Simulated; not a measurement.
# NiO3La, r2SCAN +U: a self-consistent calculation at fixed positions

Program: an electronic-structure code (development build), plane waves with its own PAW datasets. The cell is a known structure type with other elements put in, at an estimated volume. It was generated, and needn't be a real material.

## Input

Lengths are in Å, energies in eV and positions fractional. Keys for the starting density, mixing and convergence are left out.

```yaml
crystal:
  lattice:
    - [3.91315257, 0.0, 0.0]
    - [0.0, 3.91315257, 0.0]
    - [0.0, 0.0, 3.91315257]
  atoms:
    - { symbol: Ni, position: [0.0, 0.0, 0.0], spin: 3.0 }
    - { symbol: O, position: [0.5, 0.0, 0.0] }
    - { symbol: O, position: [0.0, 0.5, 0.0] }
    - { symbol: O, position: [0.0, 0.0, 0.5] }
    - { symbol: La, position: [0.5, 0.5, 0.5] }
kpoints:
  mp_grid: { grid: [5, 5, 5], shift: [0.5, 0.5, 0.5] }
magnetization:
  spin_polarized: true
scf:
  occupations: { method: fermi_dirac }
hamiltonian:
  pseudopotentials: { kind: paw }
  xc: r2scan
  hubbard:
    projectors: all-electron-ortho-atomic
    sites: [{ species: Ni, l: d, u_eff: 1.91 }]
basis:
  ecutwfc: 500
```

## Result

- Free energy: -13819.4455 eV per cell, -2763.8891 eV per atom (its zero depends on the PAW datasets)
- Energy extrapolated to zero smearing: -13819.4362 eV per cell
- Valence electrons: 47
- k-points at the start of the run: 10
- Spin: collinear
- Total spin moment of the cell: about 1.0 μB

Electrons near each atom are the smooth valence density's integral over a sphere (radii in Å: Ni 1.38, O 0.95, La 1.40). The spheres may overlap, only waves up to 11 Å⁻¹ are summed, and the values aren't ionic charges. The spin moments are the program's own, from other spheres that don't overlap.

| Atom | Electrons | Spin moment, μB |
|---|---|---|
| Ni 1 | 18.30 | 1.20 |
| O 2 | 5.69 | -0.08 |
| O 3 | 5.69 | -0.08 |
| O 4 | 5.69 | -0.08 |
| La 5 | 8.01 | 0.00 |

Eigenvalues of the Hubbard occupation matrices (spin up; spin down):

- Ni 1 3d: 0.85 0.85 1.00 1.00 1.00; 0.24 0.24 1.00 1.00 1.00

Long-wave Fourier components of the smooth valence density, as its integral over the cell times exp(-iG·r), in electrons:

| h k l | d, Å | Re | Im |
|---|---|---|---|
| 0 0 1 | 3.913 | 14.3 | 0.00 |
| 0 1 0 | 3.913 | 14.3 | 0.00 |
| 1 0 0 | 3.913 | 14.3 | 0.00 |
| 0 1 1 | 2.767 | 12.0 | 0.00 |
| 0 1 -1 | 2.767 | 12.0 | 0.00 |
| 1 0 1 | 2.767 | 12.0 | 0.00 |
| 1 0 -1 | 2.767 | 12.0 | 0.00 |
| 1 1 0 | 2.767 | 12.0 | 0.00 |
| 1 -1 0 | 2.767 | 12.0 | 0.00 |
| 1 1 1 | 2.259 | -1.32 | 0.00 |
| 1 1 -1 | 2.259 | -1.32 | 0.00 |
| 1 -1 1 | 2.259 | -1.32 | 0.00 |
| 1 -1 -1 | 2.259 | -1.32 | 0.00 |
| 0 0 2 | 1.957 | 20.3 | 0.00 |

This state isn't known to be the ground state.
